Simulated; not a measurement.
# CaCuO2, HSE06: a self-consistent calculation at fixed positions

Program: an electronic-structure code (development build), plane waves with its own PAW datasets. The cell is strained, with displaced atoms. It was generated, and needn't be a real material.

## Input

Lengths are in Å, energies in eV and positions fractional. Keys for the starting density, mixing and convergence are left out.

```yaml
crystal:
  lattice:
    - [3.930575, 0.135607, -0.011424]
    - [0.135607, 3.820813, 0.091118]
    - [-0.009413, 0.075078, 3.09766]
  atoms:
    - { symbol: Ca, position: [0.503759, 0.500017, 0.512299] }
    - { symbol: Cu, position: [0.007653, 0.974231, 0.032139], spin: 1.0 }
    - { symbol: O, position: [0.997534, 0.485399, 0.007454] }
    - { symbol: O, position: [0.503314, 0.995099, 0.998757] }
kpoints:
  mp_grid: { grid: [3, 3, 4], shift: [0, 0, 0] }
magnetization:
  spin_polarized: true
scf:
  occupations: { method: fermi_dirac }
hamiltonian:
  pseudopotentials: { kind: paw }
  xc: hse06
basis:
  ecutwfc: 420
```

## Result

The hybrid ran on the mesh above. Its free energy and density were then corrected to a 5×5×6 mesh, by adding the change that a PBE run showed between the two meshes.

- Free energy: -9577.9433 eV per cell, -2394.4858 eV per atom (its zero depends on the PAW datasets)
- Valence electrons: 41
- k-points at the start of the run: 19
- Spin: collinear
- Total spin moment of the cell: about 0.1 μB

Electrons near each atom are the smooth valence density's integral over a sphere (radii in Å: Ca 1.40, Cu 1.40, O 0.95). The spheres may overlap, only waves up to 11 Å⁻¹ are summed, and the values aren't ionic charges. The spin moments are the program's own, from other spheres that don't overlap.

| Atom | Electrons | Spin moment, μB |
|---|---|---|
| Ca 1 | 8.58 | 0.00 |
| Cu 2 | 19.21 | 0.10 |
| O 3 | 5.72 | 0.00 |
| O 4 | 5.70 | 0.00 |

Long-wave Fourier components of the smooth valence density, as its integral over the cell times exp(-iG·r), in electrons:

| h k l | d, Å | Re | Im |
|---|---|---|---|
| 1 0 0 | 3.923 | 9.09 | -0.42 |
| 0 1 0 | 3.811 | 8.90 | 2.24 |
| 0 0 1 | 3.095 | 17.9 | -2.68 |
| 1 1 0 | 2.835 | 10.6 | 0.96 |
| 1 -1 0 | 2.642 | 10.1 | -2.44 |
| 0 1 1 | 2.461 | 17.7 | -0.91 |
| 1 0 -1 | 2.440 | 17.5 | 2.60 |
| 1 0 1 | 2.420 | 17.1 | -3.75 |
| 0 1 -1 | 2.347 | 16.3 | 4.47 |
| 1 1 1 | 2.122 | 1.50 | -0.92 |
| 1 1 -1 | 2.060 | 1.16 | 2.95 |
| 1 -1 -1 | 2.050 | 1.70 | -0.02 |
| 1 -1 1 | 1.972 | 1.01 | -3.69 |
| 2 0 0 | 1.962 | 20.6 | -1.28 |

This state isn't known to be the ground state.
